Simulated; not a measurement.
# As4Be4, r2SCAN: a self-consistent calculation at fixed positions

Program: an electronic-structure code (development build), plane waves with its own PAW datasets. The cell is a known structure type with other elements put in, at an estimated volume. It was generated, and needn't be a real material.

## Input

Lengths are in Å, energies in eV and positions fractional. Keys for the starting density, mixing and convergence are left out.

```yaml
crystal:
  lattice:
    - [4.758327, 0.0, 0.0]
    - [0.0, 4.758327, 0.0]
    - [0.0, 0.0, 4.758327]
  atoms:
    - { symbol: As, position: [0.15, 0.15, 0.15] }
    - { symbol: As, position: [0.35, 0.85, 0.65] }
    - { symbol: As, position: [0.65, 0.35, 0.85] }
    - { symbol: As, position: [0.85, 0.65, 0.35] }
    - { symbol: Be, position: [0.844, 0.844, 0.844] }
    - { symbol: Be, position: [0.656, 0.156, 0.344] }
    - { symbol: Be, position: [0.344, 0.656, 0.156] }
    - { symbol: Be, position: [0.156, 0.344, 0.656] }
kpoints:
  mp_grid: { grid: [4, 4, 4], shift: [0.5, 0.5, 0.5] }
magnetization:
  spin_polarized: false
scf:
  occupations: { method: cold, width: 0.0527 }
  lower_state_search: "off"
hamiltonian:
  pseudopotentials: { kind: paw }
  xc: r2scan
basis:
  ecutwfc: 500
```

## Result

- Free energy: -19826.6365 eV per cell, -2478.3296 eV per atom (its zero depends on the PAW datasets)
- Energy extrapolated to zero smearing: -19826.6372 eV per cell
- Valence electrons: 68
- k-points at the start of the run: 4
- Spin: not polarised

Electrons near each atom are the smooth valence density's integral over a sphere (radii in Å: As 1.40, Be 1.31). The spheres may overlap, only waves up to 11 Å⁻¹ are summed, and the values aren't ionic charges.

| Atom | Electrons |
|---|---|
| As 1 | 14.17 |
| As 2 | 14.17 |
| As 3 | 14.17 |
| As 4 | 14.17 |
| Be 5 | 1.75 |
| Be 6 | 1.75 |
| Be 7 | 1.75 |
| Be 8 | 1.75 |

Long-wave Fourier components of the smooth valence density, as its integral over the cell times exp(-iG·r), in electrons:

| h k l | d, Å | Re | Im |
|---|---|---|---|
| 0 1 1 | 3.365 | 0.00 | -19.2 |
| 0 1 -1 | 3.365 | 0.00 | -19.2 |
| 1 0 1 | 3.365 | 0.00 | -19.2 |
| 1 0 -1 | 3.365 | 0.00 | 19.2 |
| 1 1 0 | 3.365 | 0.00 | -19.2 |
| 1 -1 0 | 3.365 | 0.00 | -19.2 |
| 1 1 1 | 2.747 | 7.88 | 19.2 |
| 1 1 -1 | 2.747 | 7.88 | -19.2 |
| 1 -1 1 | 2.747 | 7.88 | -19.2 |
| 1 -1 -1 | 2.747 | 7.88 | 19.2 |
| 0 0 2 | 2.379 | -10.7 | 0.00 |
| 0 2 0 | 2.379 | -10.7 | 0.00 |
| 2 0 0 | 2.379 | -10.7 | 0.00 |
| 0 1 2 | 2.128 | 0.00 | -17.0 |

This state isn't known to be the ground state.
